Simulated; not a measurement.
# NiMn3N, r2SCAN: a self-consistent calculation at fixed positions

Program: an electronic-structure code (development build), plane waves with its own PAW datasets. The cell matches entry 1009044 of the Crystallography Open Database, at 1.044 times its volume per atom.

## Input

Lengths are in Å, energies in eV and positions fractional. Keys for the starting density, mixing and convergence are left out.

```yaml
crystal:
  lattice:
    - [3.94213328, 0.0, 0.0]
    - [0.0, 3.94213328, 0.0]
    - [0.0, 0.0, 3.94213328]
  atoms:
    - { symbol: Ni, position: [0.0, 0.0, 0.0] }
    - { symbol: Mn, position: [0.0, 0.5, 0.5] }
    - { symbol: Mn, position: [0.5, 0.0, 0.5] }
    - { symbol: Mn, position: [0.5, 0.5, 0.0] }
    - { symbol: "N", position: [0.5, 0.5, 0.5] }
kpoints:
  mp_grid: { grid: [5, 5, 5], shift: [0.5, 0.5, 0.5] }
magnetization:
  spin_polarized: false
scf:
  occupations: { method: methfessel_paxton, width: 0.1667 }
  lower_state_search: "off"
hamiltonian:
  pseudopotentials: { kind: paw }
  xc: r2scan
basis:
  ecutwfc: 500
```

## Result

- Free energy: -17939.3106 eV per cell, -3587.8621 eV per atom (its zero depends on the PAW datasets)
- Energy extrapolated to zero smearing: -17939.3087 eV per cell
- Valence electrons: 68
- k-points at the start of the run: 10
- Spin: not polarised

Electrons near each atom are the smooth valence density's integral over a sphere (radii in Å: Ni 1.38, Mn 1.40, N 1.02). The spheres may overlap, only waves up to 11 Å⁻¹ are summed, and the values aren't ionic charges.

| Atom | Electrons |
|---|---|
| Ni 1 | 17.39 |
| Mn 2 | 14.74 |
| Mn 3 | 14.74 |
| Mn 4 | 14.74 |
| N 5 | 5.13 |

Long-wave Fourier components of the smooth valence density, as its integral over the cell times exp(-iG·r), in electrons:

| h k l | d, Å | Re | Im |
|---|---|---|---|
| 0 0 1 | 3.942 | -0.63 | 0.00 |
| 0 1 0 | 3.942 | -0.63 | 0.00 |
| 1 0 0 | 3.942 | -0.63 | 0.00 |
| 0 1 1 | 2.788 | 6.30 | 0.00 |
| 0 1 -1 | 2.788 | 6.30 | 0.00 |
| 1 0 1 | 2.788 | 6.30 | 0.00 |
| 1 0 -1 | 2.788 | 6.30 | 0.00 |
| 1 1 0 | 2.788 | 6.30 | 0.00 |
| 1 -1 0 | 2.788 | 6.30 | 0.00 |
| 1 1 1 | 2.276 | 34.2 | 0.00 |
| 1 1 -1 | 2.276 | 34.2 | 0.00 |
| 1 -1 1 | 2.276 | 34.2 | 0.00 |
| 1 -1 -1 | 2.276 | 34.2 | 0.00 |
| 0 0 2 | 1.971 | 34.4 | 0.00 |

This state isn't known to be the ground state.
